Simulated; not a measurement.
# Nb6Os2, a composed functional: a self-consistent calculation at fixed positions

Program: an electronic-structure code (development build), plane waves with its own PAW datasets. The cell is a slab in vacuum. It was generated, and needn't be a real material.

## Input

Lengths are in Å, energies in eV and positions fractional. Keys for the starting density, mixing and convergence are left out.

```yaml
crystal:
  lattice:
    - [7.526937, 0.0, 0.0]
    - [0.103692, -5.198683, 0.0]
    - [0.0, 0.0, 11.269673]
  atoms:
    - { symbol: Nb, position: [0.679434, 0.035452, 0.120851] }
    - { symbol: Nb, position: [0.059836, 0.78506, 0.034804] }
    - { symbol: Nb, position: [0.936831, 0.99743, 0.256643] }
    - { symbol: Nb, position: [0.080084, 0.270011, 0.049217] }
    - { symbol: Nb, position: [0.155305, 0.488508, 0.259392] }
    - { symbol: Nb, position: [0.44688, 0.486635, 0.124602] }
    - { symbol: Os, position: [0.303461, 0.993222, 0.177145] }
    - { symbol: Os, position: [0.802539, 0.504765, 0.185502] }
kpoints:
  mp_grid: { grid: [3, 4, 1], shift: [0.5, 0.0, 0.0] }
magnetization:
  spin_polarized: false
scf:
  occupations: { method: fermi_dirac }
  lower_state_search: "off"
hamiltonian:
  pseudopotentials: { kind: paw }
  xc: { exchange: { rpbe: 0.29, b88: 0.71 }, correlation: pbe }
basis:
  ecutwfc: 420
```

## Result

- Free energy: -50208.9456 eV per cell, -6276.1182 eV per atom (its zero depends on the PAW datasets)
- Energy extrapolated to zero smearing: -50208.7418 eV per cell
- Valence electrons: 110
- k-points at the start of the run: 7
- Spin: not polarised

Electrons near each atom are the smooth valence density's integral over a sphere (radii in Å: Nb 1.40, Os 1.40). The spheres may overlap, only waves up to 11 Å⁻¹ are summed, and the values aren't ionic charges.

| Atom | Electrons |
|---|---|
| Nb 1 | 11.33 |
| Nb 2 | 11.44 |
| Nb 3 | 11.41 |
| Nb 4 | 11.57 |
| Nb 5 | 11.34 |
| Nb 6 | 11.23 |
| Os 7 | 14.75 |
| Os 8 | 14.71 |

Long-wave Fourier components of the smooth valence density, as its integral over the cell times exp(-iG·r), in electrons:

| h k l | d, Å | Re | Im |
|---|---|---|---|
| 0 0 1 | 11.270 | 53.0 | -76.1 |
| 1 0 0 | 7.525 | 21.9 | -8.15 |
| 1 0 1 | 6.258 | 4.74 | -15.6 |
| 1 0 -1 | 6.258 | 10.2 | 6.26 |
| 0 0 2 | 5.635 | -20.0 | -50.5 |
| 0 1 0 | 5.199 | 0.78 | -2.98 |
| 0 1 1 | 4.721 | -0.92 | -1.29 |
| 0 1 -1 | 4.721 | 4.36 | -2.19 |
| 1 0 2 | 4.511 | 1.19 | 2.31 |
| 1 0 -2 | 4.511 | -0.67 | -8.87 |
| 1 1 0 | 4.318 | 1.19 | 0.86 |
| 1 -1 0 | 4.238 | 1.04 | -2.41 |
| 1 1 1 | 4.032 | -0.41 | -0.20 |
| 1 1 -1 | 4.032 | 2.74 | -0.74 |

This state isn't known to be the ground state.
